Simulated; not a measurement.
# TeO3, r2SCAN: a self-consistent calculation at fixed positions

Program: an electronic-structure code (development build), plane waves with its own PAW datasets. The system is an isolated atom, molecule or cluster in a periodic box.

## Input

Lengths are in Å, energies in eV and positions fractional. Keys for the starting density, mixing and convergence are left out.

```yaml
crystal:
  lattice:
    - [13.468144, 0.0, 0.0]
    - [0.0, 14.062559, 0.0]
    - [0.0, 0.0, 13.902443]
  atoms:
    - { symbol: Te, position: [0.435853606, 0.481150056, 0.557350142] }
    - { symbol: O, position: [0.497821796, 0.582569639, 0.559163496] }
    - { symbol: O, position: [0.451942133, 0.471683721, 0.422237951] }
    - { symbol: O, position: [0.564146394, 0.417430361, 0.577762049] }
kpoints:
  mp_grid: { grid: [1, 1, 1], shift: [0.0, 0.0, 0.0] }
magnetization:
  spin_polarized: false
scf:
  occupations: { method: gaussian, width: 0.0157 }
  lower_state_search: "off"
hamiltonian:
  pseudopotentials: { kind: paw }
  xc: r2scan
basis:
  ecutwfc: 500
```

## Result

- Free energy: -8689.4864 eV per cell, -2172.3716 eV per atom (its zero depends on the PAW datasets)
- Energy extrapolated to zero smearing: -8689.4802 eV per cell
- Valence electrons: 34
- k-points at the start of the run: 1
- Spin: not polarised

Electrons near each atom are the smooth valence density's integral over a sphere (radii in Å: Te 1.40, O 0.95). The spheres may overlap, only waves up to 11 Å⁻¹ are summed, and the values aren't ionic charges.

| Atom | Electrons |
|---|---|
| Te 1 | 15.25 |
| O 2 | 5.79 |
| O 3 | 5.47 |
| O 4 | 5.40 |

Long-wave Fourier components of the smooth valence density, as its integral over the cell times exp(-iG·r), in electrons:

| h k l | d, Å | Re | Im |
|---|---|---|---|
| 0 1 0 | 14.063 | -31.4 | -2.81 |
| 0 0 1 | 13.902 | -30.4 | 7.44 |
| 1 0 0 | 13.468 | -31.2 | -5.27 |
| 0 1 1 | 9.887 | 28.5 | -4.24 |
| 0 1 -1 | 9.887 | 27.7 | 8.96 |
| 1 1 0 | 9.727 | 29.1 | 7.68 |
| 1 -1 0 | 9.727 | 28.6 | 3.07 |
| 1 0 1 | 9.673 | 28.0 | -1.91 |
| 1 0 -1 | 9.673 | 27.9 | 11.6 |
| 1 1 1 | 7.970 | -26.4 | -0.38 |
| 1 1 -1 | 7.970 | -25.6 | -13.3 |
| 1 -1 1 | 7.970 | -25.6 | 2.50 |
| 1 -1 -1 | 7.970 | -25.8 | -8.48 |
| 0 2 0 | 7.031 | 24.7 | 5.23 |

This state isn't known to be the ground state.
